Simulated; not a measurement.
# Mn4Co4Ir4, PBE: a self-consistent calculation at fixed positions

Program: an electronic-structure code (development build), plane waves with its own PAW datasets. The cell is a known structure type with other elements put in, then strained and with its atoms displaced. It was generated, and needn't be a real material.

## Input

Lengths are in Å, energies in eV and positions fractional. Keys for the starting density, mixing and convergence are left out.

```yaml
crystal:
  lattice:
    - [5.731487, 0.049545, -0.040065]
    - [0.031197, 3.499968, 0.006035]
    - [-0.046895, 0.011219, 6.864177]
  atoms:
    - { symbol: Mn, position: [0.006721, 0.263783, 0.176836] }
    - { symbol: Mn, position: [0.509032, 0.785155, 0.678924] }
    - { symbol: Mn, position: [0.471776, 0.253806, 0.3268] }
    - { symbol: Mn, position: [0.027563, 0.735493, 0.832737] }
    - { symbol: Co, position: [0.191648, 0.270924, 0.565596] }
    - { symbol: Co, position: [0.308413, 0.74755, 0.068576] }
    - { symbol: Co, position: [0.677648, 0.243266, 0.943345] }
    - { symbol: Co, position: [0.813045, 0.766229, 0.428213] }
    - { symbol: Ir, position: [0.782969, 0.288414, 0.625374] }
    - { symbol: Ir, position: [0.727252, 0.737293, 0.114331] }
    - { symbol: Ir, position: [0.261585, 0.226423, 0.885736] }
    - { symbol: Ir, position: [0.226763, 0.739007, 0.388979] }
kpoints:
  mp_grid: { grid: [3, 5, 3], shift: [0.0, 0.0, 0.0] }
magnetization:
  spin_polarized: false
scf:
  occupations: { method: fermi_dirac }
  lower_state_search: "off"
hamiltonian:
  pseudopotentials: { kind: paw }
  xc: pbe
basis:
  ecutwfc: 420
```

## Result

- Free energy: -83830.6046 eV per cell, -6985.8837 eV per atom (its zero depends on the PAW datasets)
- Energy extrapolated to zero smearing: -83830.2955 eV per cell
- Valence electrons: 196
- k-points at the start of the run: 23
- Spin: not polarised

Electrons near each atom are the smooth valence density's integral over a sphere (radii in Å: Mn 1.40, Co 1.39, Ir 1.40). The spheres may overlap, only waves up to 11 Å⁻¹ are summed, and the values aren't ionic charges.

| Atom | Electrons |
|---|---|
| Mn 1 | 15.24 |
| Mn 2 | 15.15 |
| Mn 3 | 15.30 |
| Mn 4 | 15.51 |
| Co 5 | 18.32 |
| Co 6 | 18.18 |
| Co 7 | 18.12 |
| Co 8 | 17.91 |
| Ir 9 | 16.64 |
| Ir 10 | 16.86 |
| Ir 11 | 17.02 |
| Ir 12 | 17.00 |

Long-wave Fourier components of the smooth valence density, as its integral over the cell times exp(-iG·r), in electrons:

| h k l | d, Å | Re | Im |
|---|---|---|---|
| 0 0 1 | 6.864 | 1.61 | -0.83 |
| 1 0 0 | 5.730 | 1.16 | -5.45 |
| 1 0 -1 | 4.429 | -2.96 | 0.48 |
| 1 0 1 | 4.369 | -3.78 | 0.50 |
| 0 1 0 | 3.500 | -2.57 | 0.15 |
| 0 0 2 | 3.432 | 15.3 | 0.30 |
| 0 1 1 | 3.122 | 11.8 | 1.70 |
| 0 1 -1 | 3.113 | -8.37 | -1.52 |
| 1 1 0 | 3.010 | -6.34 | -0.05 |
| 1 -1 0 | 2.964 | -3.15 | -0.20 |
| 1 0 -2 | 2.962 | -7.96 | -0.42 |
| 1 0 2 | 2.926 | 7.20 | 0.83 |
| 2 0 0 | 2.865 | -31.6 | -3.08 |
| 1 1 -1 | 2.761 | 13.2 | -1.21 |

This state isn't known to be the ground state.
